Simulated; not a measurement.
# NbO5GdFBa2, a composed functional: a self-consistent calculation at fixed positions

Program: an electronic-structure code (development build), plane waves with its own PAW datasets. The cell is a crystal's, with a point defect. It was generated, and needn't be a real material.

## Input

Lengths are in Å, energies in eV and positions fractional. Keys for the starting density, mixing and convergence are left out.

```yaml
crystal:
  lattice:
    - [-0.044131, 6.088812, 0.03262]
    - [6.097579, -0.044131, -0.010384]
    - [3.034098, 2.999175, -4.344733]
  atoms:
    - { symbol: Nb, position: [0.507889, 0.494183, 0.97912] }
    - { symbol: O, position: [0.291423, 0.272833, 0.435391] }
    - { symbol: O, position: [0.735491, 0.742532, 0.542122] }
    - { symbol: Gd, position: [0.952842, 0.968161, 0.038744] }
    - { symbol: O, position: [0.276959, 0.212377, 0.03208] }
    - { symbol: O, position: [0.2712, 0.743046, 0.946542] }
    - { symbol: F, position: [0.684051, 0.74446, 0.02072] }
    - { symbol: O, position: [0.783449, 0.313239, 0.961394] }
    - { symbol: Ba, position: [0.725704, 0.214565, 0.518884] }
    - { symbol: Ba, position: [0.283156, 0.809818, 0.467223] }
kpoints:
  mp_grid: { grid: [4, 4, 4], shift: [0.0, 0.5, 0.0] }
magnetization:
  spin_polarized: false
scf:
  occupations: { method: fermi_dirac }
  lower_state_search: "off"
hamiltonian:
  pseudopotentials: { kind: paw }
  xc: { exchange: b88, correlation: pbe }
basis:
  ecutwfc: 420
```

## Result

- Free energy: -29535.0133 eV per cell, -2953.5013 eV per atom (its zero depends on the PAW datasets)
- Energy extrapolated to zero smearing: -29534.5587 eV per cell
- Valence electrons: 88
- k-points at the start of the run: 32
- Spin: not polarised

Electrons near each atom are the smooth valence density's integral over a sphere (radii in Å: Nb 1.40, O 0.95, Gd 1.40, F 0.96, Ba 1.40). The spheres may overlap, only waves up to 11 Å⁻¹ are summed, and the values aren't ionic charges.

| Atom | Electrons |
|---|---|
| Nb 1 | 12.02 |
| O 2 | 5.66 |
| O 3 | 5.76 |
| Gd 4 | 16.07 |
| O 5 | 5.68 |
| O 6 | 5.64 |
| F 7 | 6.79 |
| O 8 | 5.68 |
| Ba 9 | 7.35 |
| Ba 10 | 7.40 |

Long-wave Fourier components of the smooth valence density, as its integral over the cell times exp(-iG·r), in electrons:

| h k l | d, Å | Re | Im |
|---|---|---|---|
| 1 0 0 | 5.015 | -3.41 | 5.04 |
| 0 1 1 | 5.003 | -1.83 | -1.77 |
| 0 1 0 | 4.987 | 5.72 | 3.64 |
| 1 0 1 | 4.965 | 0.20 | 1.08 |
| 0 0 1 | 4.356 | 22.5 | -2.12 |
| 1 -1 0 | 4.340 | 21.9 | -0.27 |
| 1 1 1 | 4.277 | 21.0 | 2.56 |
| 1 -1 -1 | 3.090 | 16.4 | 7.42 |
| 1 1 0 | 3.060 | 12.5 | -0.13 |
| 1 -1 1 | 3.059 | 15.7 | -4.93 |
| 0 2 1 | 3.049 | 14.7 | 1.77 |
| 2 0 1 | 3.044 | 15.7 | 2.23 |
| 1 1 2 | 3.044 | 14.4 | 4.08 |
| 1 0 -1 | 2.632 | 5.65 | 5.44 |

This state isn't known to be the ground state.
